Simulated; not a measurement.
# Mo2Se, LDA with spin-orbit coupling: a self-consistent calculation at fixed positions

Program: an electronic-structure code (development build), plane waves with its own PAW datasets. The cell is a known structure type with other elements put in, at an estimated volume. It was generated, and needn't be a real material.

## Input

Lengths are in Å, energies in eV and positions fractional. Keys for the starting density, mixing and convergence are left out.

```yaml
crystal:
  lattice:
    - [0.0, 3.426844, 3.426844]
    - [3.426844, 0.0, 3.426844]
    - [3.426844, 3.426844, 0.0]
  atoms:
    - { symbol: Mo, position: [0.25, 0.25, 0.25], spin: 2, spin_axis: [0.70711, 0.70711, 0.0] }
    - { symbol: Mo, position: [0.75, 0.75, 0.75], spin: -2, spin_axis: [0.70711, 0.70711, 0.0] }
    - { symbol: Se, position: [0.0, 0.0, 0.0] }
kpoints:
  mp_grid: { grid: [5, 5, 5], shift: [0.0, 0.0, 0.0] }
magnetization:
  noncollinear: true
  spin_orbit: true
scf:
  occupations: { method: fermi_dirac, width: 0.1484 }
hamiltonian:
  pseudopotentials: { kind: paw_fr }
  xc: lda
basis:
  ecutwfc: 420
```

## Result

- Free energy: -15065.0399 eV per cell, -5021.6800 eV per atom (its zero depends on the PAW datasets)
- Energy extrapolated to zero smearing: -15064.8629 eV per cell
- Valence electrons: 44
- k-points at the start of the run: 45
- Spin: spinor wavefunctions
- Total spin moment of the cell: about (0.0, 0.0, 0.0) μB

Electrons near each atom are the smooth valence density's integral over a sphere (radii in Å: Mo 1.40, Se 1.40). The spheres may overlap, only waves up to 11 Å⁻¹ are summed, and the values aren't ionic charges. The spin moments are the program's own, under a smooth weight round each atom that overlaps its neighbours', so an atom can show some of a neighbour's spin and they needn't add up to the total.

| Atom | Electrons | Spin moment (x, y, z), μB |
|---|---|---|
| Mo 1 | 12.11 | 1.10, 1.10, 0.00 |
| Mo 2 | 12.11 | -1.10, -1.10, 0.00 |
| Se 3 | 14.88 | 0.00, 0.00, 0.00 |

Long-wave Fourier components of the smooth valence density, as its integral over the cell times exp(-iG·r), in electrons:

| h k l | d, Å | Re | Im |
|---|---|---|---|
| 0 0 1 | 3.957 | 12.5 | 0.00 |
| 0 1 0 | 3.957 | 12.5 | 0.00 |
| 1 0 0 | 3.957 | 12.5 | 0.00 |
| 1 1 1 | 3.957 | 12.5 | 0.00 |
| 0 1 1 | 3.427 | -5.58 | 0.00 |
| 1 0 1 | 3.427 | -5.58 | 0.00 |
| 1 1 0 | 3.427 | -5.58 | 0.00 |
| 0 1 -1 | 2.423 | 21.1 | 0.00 |
| 1 0 -1 | 2.423 | 21.1 | 0.00 |
| 1 1 2 | 2.423 | 21.1 | 0.00 |
| 1 2 1 | 2.423 | 21.1 | 0.00 |
| 1 -1 0 | 2.423 | 21.1 | 0.00 |
| 2 1 1 | 2.423 | 21.1 | 0.00 |
| 0 1 2 | 2.067 | 7.96 | 0.00 |

This state isn't known to be the ground state.
